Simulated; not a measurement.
# Mg2Lu2Cd2Te6, a composed functional: a self-consistent calculation at fixed positions

Program: an electronic-structure code (development build), plane waves with its own PAW datasets. The cell is a known structure type with other elements put in, then strained and with its atoms displaced. It was generated, and needn't be a real material.

## Input

Lengths are in Å, energies in eV and positions fractional. Keys for the starting density, mixing and convergence are left out.

```yaml
crystal:
  lattice:
    - [4.212828, 0.00183, 0.021001]
    - [2.102946, -8.025766, 0.051086]
    - [-0.05516, 0.056257, -10.924247]
  atoms:
    - { symbol: Mg, position: [0.786935, 0.519544, 0.243521] }
    - { symbol: Mg, position: [0.247261, 0.481702, 0.76497] }
    - { symbol: Lu, position: [0.997814, 0.001598, 0.479864] }
    - { symbol: Lu, position: [0.041659, 0.992809, 0.001201] }
    - { symbol: Cd, position: [0.446979, 0.104987, 0.244869] }
    - { symbol: Cd, position: [0.560905, 0.92123, 0.742656] }
    - { symbol: Te, position: [0.419823, 0.239071, 0.467116] }
    - { symbol: Te, position: [0.603843, 0.761051, 0.9595] }
    - { symbol: Te, position: [0.628388, 0.756228, 0.538139] }
    - { symbol: Te, position: [0.394715, 0.236143, 0.049101] }
    - { symbol: Te, position: [0.071768, 0.872924, 0.241296] }
    - { symbol: Te, position: [0.99289, 0.083346, 0.762318] }
kpoints:
  mp_grid: { grid: [5, 3, 2], shift: [0.0, 0.0, 0.5] }
magnetization:
  spin_polarized: false
scf:
  occupations: { method: fermi_dirac, width: 0.064 }
  lower_state_search: "off"
hamiltonian:
  pseudopotentials: { kind: paw }
  xc: { exchange: { rpbe: 0.71, b88: 0.29 }, correlation: lyp }
basis:
  ecutwfc: 420
```

## Result

- Free energy: -91792.1005 eV per cell, -7649.3417 eV per atom (its zero depends on the PAW datasets)
- Energy extrapolated to zero smearing: -91792.0599 eV per cell
- Valence electrons: 206
- k-points at the start of the run: 15
- Spin: not polarised

Electrons near each atom are the smooth valence density's integral over a sphere (radii in Å: Mg 1.40, Lu 1.40, Cd 1.40, Te 1.40). The spheres may overlap, only waves up to 11 Å⁻¹ are summed, and the values aren't ionic charges.

| Atom | Electrons |
|---|---|
| Mg 1 | 8.60 |
| Mg 2 | 8.60 |
| Lu 3 | 23.01 |
| Lu 4 | 23.14 |
| Cd 5 | 19.09 |
| Cd 6 | 19.20 |
| Te 7 | 14.32 |
| Te 8 | 14.33 |
| Te 9 | 14.30 |
| Te 10 | 14.40 |
| Te 11 | 14.36 |
| Te 12 | 14.52 |

Long-wave Fourier components of the smooth valence density, as its integral over the cell times exp(-iG·r), in electrons:

| h k l | d, Å | Re | Im |
|---|---|---|---|
| 0 0 1 | 10.923 | 2.76 | -3.57 |
| 0 1 0 | 8.026 | 86.3 | 1.58 |
| 0 1 -1 | 6.500 | 15.3 | -0.02 |
| 0 1 1 | 6.437 | -13.7 | 1.50 |
| 0 0 2 | 5.462 | 11.6 | 1.89 |
| 0 1 -2 | 4.537 | 13.0 | -1.81 |
| 0 1 2 | 4.494 | 12.6 | 3.14 |
| 1 0 0 | 4.076 | -3.37 | -6.19 |
| 1 1 0 | 4.074 | -4.70 | -0.07 |
| 0 2 0 | 4.013 | 26.5 | -0.34 |
| 1 1 -1 | 3.832 | -8.56 | -3.65 |
| 1 0 -1 | 3.827 | 9.32 | -6.77 |
| 1 0 1 | 3.810 | -6.62 | -11.1 |
| 1 1 1 | 3.802 | 10.0 | -8.66 |

This state isn't known to be the ground state.
